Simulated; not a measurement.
# Nb2O6Dy2, r2SCAN: a self-consistent calculation at fixed positions

Program: an electronic-structure code (development build), plane waves with its own PAW datasets. The cell is a known structure type with other elements put in, at an estimated volume. It was generated, and needn't be a real material.

## Input

Lengths are in Å, energies in eV and positions fractional. Keys for the starting density, mixing and convergence are left out.

```yaml
crystal:
  lattice:
    - [3.84261905, 3.84261905, 0.0]
    - [0.0, 3.84261905, 3.90704692]
    - [3.84261905, 0.0, 3.90704692]
  atoms:
    - { symbol: Nb, position: [0.25, 0.25, 0.25], spin: 1.0 }
    - { symbol: Nb, position: [0.75, 0.75, 0.75], spin: 1.0 }
    - { symbol: O, position: [0.478, 0.022, 0.022] }
    - { symbol: O, position: [0.978, 0.522, 0.522] }
    - { symbol: Dy, position: [0.491, 0.509, 0.509], spin: 5.0 }
    - { symbol: Dy, position: [0.991, 0.009, 0.009], spin: 5.0 }
    - { symbol: O, position: [0.48, 0.52, 0.02] }
    - { symbol: O, position: [0.98, 0.02, 0.52] }
    - { symbol: O, position: [0.48, 0.02, 0.52] }
    - { symbol: O, position: [0.98, 0.52, 0.02] }
kpoints:
  mp_grid: { grid: [4, 4, 4], shift: [0.0, 0.0, 0.0] }
magnetization:
  spin_polarized: true
scf:
  occupations: { method: fermi_dirac }
hamiltonian:
  pseudopotentials: { kind: paw }
  xc: r2scan
basis:
  ecutwfc: 500
```

## Result

- Free energy: -33786.8759 eV per cell, -3378.6876 eV per atom (its zero depends on the PAW datasets)
- Energy extrapolated to zero smearing: -33786.7988 eV per cell
- Valence electrons: 102
- k-points at the start of the run: 36 (the crystal's symmetry wasn't imposed)
- Spin: collinear
- Total spin moment of the cell: about 8.6 μB

Electrons near each atom are the smooth valence density's integral over a sphere (radii in Å: Nb 1.40, O 0.95, Dy 1.40). The spheres may overlap, only waves up to 11 Å⁻¹ are summed, and the values aren't ionic charges. The spin moments are the program's own, from other spheres that don't overlap.

| Atom | Electrons | Spin moment, μB |
|---|---|---|
| Nb 1 | 12.97 | 0.02 |
| Nb 2 | 12.97 | 0.02 |
| O 3 | 5.93 | -0.01 |
| O 4 | 5.93 | -0.01 |
| Dy 5 | 17.88 | 4.21 |
| Dy 6 | 17.88 | 4.21 |
| O 7 | 5.90 | -0.01 |
| O 8 | 5.90 | -0.01 |
| O 9 | 5.90 | -0.01 |
| O 10 | 5.90 | -0.01 |

Long-wave Fourier components of the smooth valence density, as its integral over the cell times exp(-iG·r), in electrons:

| h k l | d, Å | Re | Im |
|---|---|---|---|
| 0 1 1 | 3.907 | 2.29 | -1.02 |
| 1 0 1 | 3.843 | 2.34 | 0.00 |
| 1 1 0 | 3.843 | 2.34 | 0.00 |
| 1 0 -1 | 2.740 | 27.8 | 0.35 |
| 1 1 2 | 2.740 | 27.8 | -0.35 |
| 1 2 1 | 2.740 | 27.8 | -0.35 |
| 1 -1 0 | 2.740 | 27.8 | 0.35 |
| 2 1 1 | 2.717 | 27.3 | 0.00 |
| 0 1 -1 | 2.717 | 27.3 | 0.00 |
| 0 0 2 | 2.231 | 31.1 | -7.72 |
| 0 2 0 | 2.231 | 31.1 | -7.72 |
| 2 0 0 | 2.231 | 31.1 | 7.71 |
| 2 2 2 | 2.231 | 31.0 | -7.72 |
| 0 2 2 | 1.954 | 39.2 | -12.7 |

This state isn't known to be the ground state. An open f shell has many self-consistent states, and a run often ends in a higher one.
